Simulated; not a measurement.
# Sr2FeO4, PBE +U with spin-orbit coupling: a self-consistent calculation at fixed positions

Program: an electronic-structure code (development build), plane waves with its own PAW datasets. The cell is a known structure type with other elements put in, at an estimated volume. It was generated, and needn't be a real material.

## Input

Lengths are in Å, energies in eV and positions fractional. Keys for the starting density, mixing and convergence are left out.

```yaml
crystal:
  lattice:
    - [0.0, 3.879947, 0.0]
    - [3.879947, 0.0, 0.0]
    - [1.939974, 1.939974, -6.36568]
  atoms:
    - { symbol: Sr, position: [0.3538, 0.3538, 0.2924] }
    - { symbol: Sr, position: [0.6462, 0.6462, 0.7076] }
    - { symbol: Fe, position: [0.0, 0.0, 0.0], spin: 4, spin_axis: [0.27987, 0.27987, -0.91834] }
    - { symbol: O, position: [0.5, 0.0, 0.0] }
    - { symbol: O, position: [0.0, 0.5, 0.0] }
    - { symbol: O, position: [0.163, 0.163, 0.674] }
    - { symbol: O, position: [0.837, 0.837, 0.326] }
kpoints:
  mp_grid: { grid: [5, 5, 3], shift: [0.5, 0.5, 0.0] }
magnetization:
  noncollinear: true
  spin_orbit: true
scf:
  occupations: { method: fermi_dirac, width: 0.053 }
hamiltonian:
  pseudopotentials: { kind: paw_fr }
  xc: pbe
  hubbard:
    projectors: all-electron-ortho-atomic
    sites: [{ species: Fe, l: d, u_eff: 1.46 }]
basis:
  ecutwfc: 420
```

## Result

- Free energy: -13844.8137 eV per cell, -1977.8305 eV per atom (its zero depends on the PAW datasets)
- Energy extrapolated to zero smearing: -13844.8107 eV per cell
- Valence electrons: 60
- k-points at the start of the run: 24
- Spin: spinor wavefunctions
- Total spin moment of the cell: about (0.0, 0.0, -3.7) μB

Electrons near each atom are the smooth valence density's integral over a sphere (radii in Å: Sr 1.40, Fe 1.40, O 0.95). The spheres may overlap, only waves up to 11 Å⁻¹ are summed, and the values aren't ionic charges. The spin moments are the program's own, under a smooth weight round each atom that overlaps its neighbours', so an atom can show some of a neighbour's spin and they needn't add up to the total.

| Atom | Electrons | Spin moment (x, y, z), μB |
|---|---|---|
| Sr 1 | 8.09 | 0.00, 0.00, -0.01 |
| Sr 2 | 8.09 | 0.00, 0.00, -0.01 |
| Fe 3 | 16.20 | 0.01, 0.01, -3.10 |
| O 4 | 5.68 | 0.00, 0.00, -0.41 |
| O 5 | 5.68 | 0.00, 0.00, -0.41 |
| O 6 | 5.59 | 0.00, 0.00, -0.12 |
| O 7 | 5.59 | 0.00, 0.00, -0.12 |

Eigenvalues of the Hubbard occupation matrices (spin and orbital together):

- Fe 3 3d: 0.20 0.20 0.30 0.35 0.37 0.80 0.81 1.00 1.00 1.00

Long-wave Fourier components of the smooth valence density, as its integral over the cell times exp(-iG·r), in electrons:

| h k l | d, Å | Re | Im |
|---|---|---|---|
| 0 0 1 | 6.366 | 16.4 | 0.00 |
| 0 1 1 | 3.711 | 10.6 | 0.00 |
| 1 0 1 | 3.711 | 10.6 | 0.00 |
| 0 1 0 | 3.711 | 10.6 | 0.00 |
| 1 0 0 | 3.711 | 10.6 | 0.00 |
| 0 0 2 | 3.183 | 6.75 | 0.00 |
| 0 1 2 | 2.864 | 10.2 | 0.00 |
| 1 0 2 | 2.864 | 10.2 | 0.00 |
| 0 1 -1 | 2.864 | 10.2 | 0.00 |
| 1 0 -1 | 2.864 | 10.2 | 0.00 |
| 1 -1 0 | 2.744 | 19.0 | 0.00 |
| 1 1 1 | 2.744 | 19.0 | 0.00 |
| 1 1 2 | 2.519 | -3.46 | 0.00 |
| 1 -1 1 | 2.519 | -3.46 | 0.00 |

This state isn't known to be the ground state.
